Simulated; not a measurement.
# AgF2Cl, r2SCAN0: a self-consistent calculation at fixed positions

Program: an electronic-structure code (development build), plane waves with its own PAW datasets. The system is an isolated atom, molecule or cluster in a periodic box.

## Input

Lengths are in Å, energies in eV and positions fractional. Keys for the starting density, mixing and convergence are left out.

```yaml
crystal:
  lattice:
    - [12.472873, 0.0, 0.0]
    - [0.0, 12.472873, 0.0]
    - [0.0, 0.0, 12.472873]
  atoms:
    - { symbol: Ag, position: [0.5, 0.5, 0.5] }
    - { symbol: F, position: [0.647910015, 0.5, 0.5] }
    - { symbol: F, position: [0.426044992, 0.628093831, 0.5] }
    - { symbol: Cl, position: [0.405440315, 0.336217821, 0.5] }
kpoints:
  mp_grid: { grid: [1, 1, 1], shift: [0, 0, 0] }
magnetization:
  spin_polarized: false
scf:
  occupations: { method: fermi_dirac }
hamiltonian:
  pseudopotentials: { kind: paw }
  xc: r2scan0
basis:
  ecutwfc: 500
```

## Result

- Free energy: -10299.3356 eV per cell, -2574.8339 eV per atom (its zero depends on the PAW datasets)
- Valence electrons: 40
- k-points at the start of the run: 1
- Spin: not polarised

Electrons near each atom are the smooth valence density's integral over a sphere (radii in Å: Ag 1.40, F 0.96, Cl 1.28). The spheres may overlap, only waves up to 11 Å⁻¹ are summed, and the values aren't ionic charges.

| Atom | Electrons |
|---|---|
| Ag 1 | 18.38 |
| F 2 | 6.68 |
| F 3 | 6.68 |
| Cl 4 | 6.08 |

Long-wave Fourier components of the smooth valence density, as its integral over the cell times exp(-iG·r), in electrons:

| h k l | d, Å | Re | Im |
|---|---|---|---|
| 0 0 1 | 12.473 | -39.0 | 0.00 |
| 0 1 0 | 12.473 | -33.5 | -0.72 |
| 1 0 0 | 12.473 | -34.2 | -1.31 |
| 0 1 1 | 8.820 | 32.7 | 0.55 |
| 0 1 -1 | 8.820 | 32.7 | 0.55 |
| 1 0 1 | 8.820 | 33.3 | 1.18 |
| 1 0 -1 | 8.820 | 33.3 | 1.18 |
| 1 1 0 | 8.820 | 27.9 | -1.40 |
| 1 -1 0 | 8.820 | 29.7 | -1.69 |
| 1 1 1 | 7.201 | -27.3 | 1.55 |
| 1 1 -1 | 7.201 | -27.3 | 1.55 |
| 1 -1 1 | 7.201 | -28.9 | 1.59 |
| 1 -1 -1 | 7.201 | -28.9 | 1.59 |
| 0 0 2 | 6.236 | 36.2 | 0.00 |

This state isn't known to be the ground state.
